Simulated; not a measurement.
# ClMnNa, PBE: a self-consistent calculation at fixed positions

Program: an electronic-structure code (development build), plane waves with its own PAW datasets. The system is an isolated atom, molecule or cluster in a periodic box.

## Input

Lengths are in Å, energies in eV and positions fractional. Keys for the starting density, mixing and convergence are left out.

```yaml
crystal:
  lattice:
    - [12.733892, 0.0, 0.0]
    - [0.0, 12.733892, 0.0]
    - [0.0, 0.0, 12.733892]
  atoms:
    - { symbol: Cl, position: [0.5, 0.5, 0.5] }
    - { symbol: Mn, position: [0.627184097, 0.540738061, 0.647647683], spin: 4.5 }
    - { symbol: Na, position: [0.318952192, 0.375789741, 0.5] }
kpoints:
  mp_grid: { grid: [1, 1, 1], shift: [0.0, 0.0, 0.0] }
magnetization:
  spin_polarized: true
scf:
  occupations: { method: fermi_dirac }
hamiltonian:
  pseudopotentials: { kind: paw }
  xc: pbe
basis:
  ecutwfc: 420
```

## Result

- Free energy: -6462.9707 eV per cell, -2154.3236 eV per atom (its zero depends on the PAW datasets)
- Energy extrapolated to zero smearing: -6462.9141 eV per cell
- Valence electrons: 31
- k-points at the start of the run: 1
- Spin: collinear
- Total spin moment of the cell: about 5.0 μB

Electrons near each atom are the smooth valence density's integral over a sphere (radii in Å: Cl 1.28, Mn 1.40, Na 1.40). The spheres may overlap, only waves up to 11 Å⁻¹ are summed, and the values aren't ionic charges. The spin moments are the program's own, from other spheres that don't overlap.

| Atom | Electrons | Spin moment, μB |
|---|---|---|
| Cl 1 | 6.17 | 0.06 |
| Mn 2 | 13.64 | 4.44 |
| Na 3 | 8.12 | -0.05 |

Long-wave Fourier components of the smooth valence density, as its integral over the cell times exp(-iG·r), in electrons:

| h k l | d, Å | Re | Im |
|---|---|---|---|
| 0 0 1 | 12.734 | -24.2 | 11.7 |
| 0 1 0 | 12.734 | -27.2 | -2.21 |
| 1 0 0 | 12.734 | -20.8 | 2.87 |
| 0 1 1 | 9.004 | 18.0 | -7.36 |
| 0 1 -1 | 9.004 | 23.7 | 14.6 |
| 1 0 1 | 9.004 | 7.98 | -6.51 |
| 1 0 -1 | 9.004 | 24.3 | 9.30 |
| 1 1 0 | 9.004 | 11.0 | -4.63 |
| 1 -1 0 | 9.004 | 26.6 | -4.48 |
| 1 1 1 | 7.352 | 1.77 | 5.00 |
| 1 1 -1 | 7.352 | -17.5 | -5.85 |
| 1 -1 1 | 7.352 | -15.4 | 10.9 |
| 1 -1 -1 | 7.352 | -26.9 | -8.03 |
| 0 0 2 | 6.367 | 10.3 | -12.9 |

This state isn't known to be the ground state.
